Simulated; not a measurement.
# HoS2Na, PBE: a self-consistent calculation at fixed positions

Program: an electronic-structure code (development build), plane waves with its own PAW datasets. The cell is strained, with displaced atoms. It was generated, and needn't be a real material.

## Input

Lengths are in Å, energies in eV and positions fractional. Keys for the starting density, mixing and convergence are left out.

```yaml
crystal:
  lattice:
    - [1.979891, 3.422387, -0.029229]
    - [-1.98938, 3.427866, -0.027465]
    - [0.000212, -2.338148, 6.699687]
  atoms:
    - { symbol: Ho, position: [0.977346, 0.995582, 0.950107] }
    - { symbol: S, position: [0.242965, 0.188916, 0.751539] }
    - { symbol: S, position: [0.718665, 0.722061, 0.194386] }
    - { symbol: Na, position: [0.51947, 0.573607, 0.504491] }
kpoints:
  mp_grid: { grid: [5, 5, 3], shift: [0.5, 0.5, 0.0] }
magnetization:
  spin_polarized: false
scf:
  occupations: { method: fermi_dirac }
  lower_state_search: "off"
hamiltonian:
  pseudopotentials: { kind: paw }
  xc: pbe
basis:
  ecutwfc: 420
```

## Result

- Free energy: -14613.6190 eV per cell, -3653.4048 eV per atom (its zero depends on the PAW datasets)
- Energy extrapolated to zero smearing: -14613.2845 eV per cell
- Valence electrons: 42
- k-points at the start of the run: 38
- Spin: not polarised

Electrons near each atom are the smooth valence density's integral over a sphere (radii in Å: Ho 1.40, S 1.32, Na 1.40). The spheres may overlap, only waves up to 11 Å⁻¹ are summed, and the values aren't ionic charges.

| Atom | Electrons |
|---|---|
| Ho 1 | 19.00 |
| S 2 | 5.50 |
| S 3 | 5.29 |
| Na 4 | 8.33 |

Long-wave Fourier components of the smooth valence density, as the integral over the cell of the density times exp(-iG·r), in electrons:

| h k l | d, Å | Re | Im |
|---|---|---|---|
| 0 0 1 | 6.680 | 11.5 | 6.28 |
| 1 1 -1 | 3.385 | 7.19 | 1.32 |
| 0 1 0 | 3.385 | 9.03 | 3.66 |
| 1 0 0 | 3.376 | 7.01 | 2.82 |
| 0 0 2 | 3.340 | 13.0 | 6.15 |
| 0 1 -1 | 3.260 | 14.1 | -7.61 |
| 1 0 -1 | 3.254 | 14.8 | -2.78 |
| 1 1 0 | 3.224 | 14.1 | -3.79 |
| 1 1 -2 | 2.849 | 21.8 | -8.74 |
| 0 1 1 | 2.825 | 22.3 | 3.41 |
| 1 0 1 | 2.818 | 22.4 | 6.06 |
| 0 1 -2 | 2.619 | 2.51 | -4.32 |
| 1 0 -2 | 2.618 | 3.46 | -5.02 |
| 1 1 1 | 2.583 | 5.15 | 8.86 |

This state isn't known to be the ground state. Spin polarisation was switched off, and a magnetic state may lie much lower.
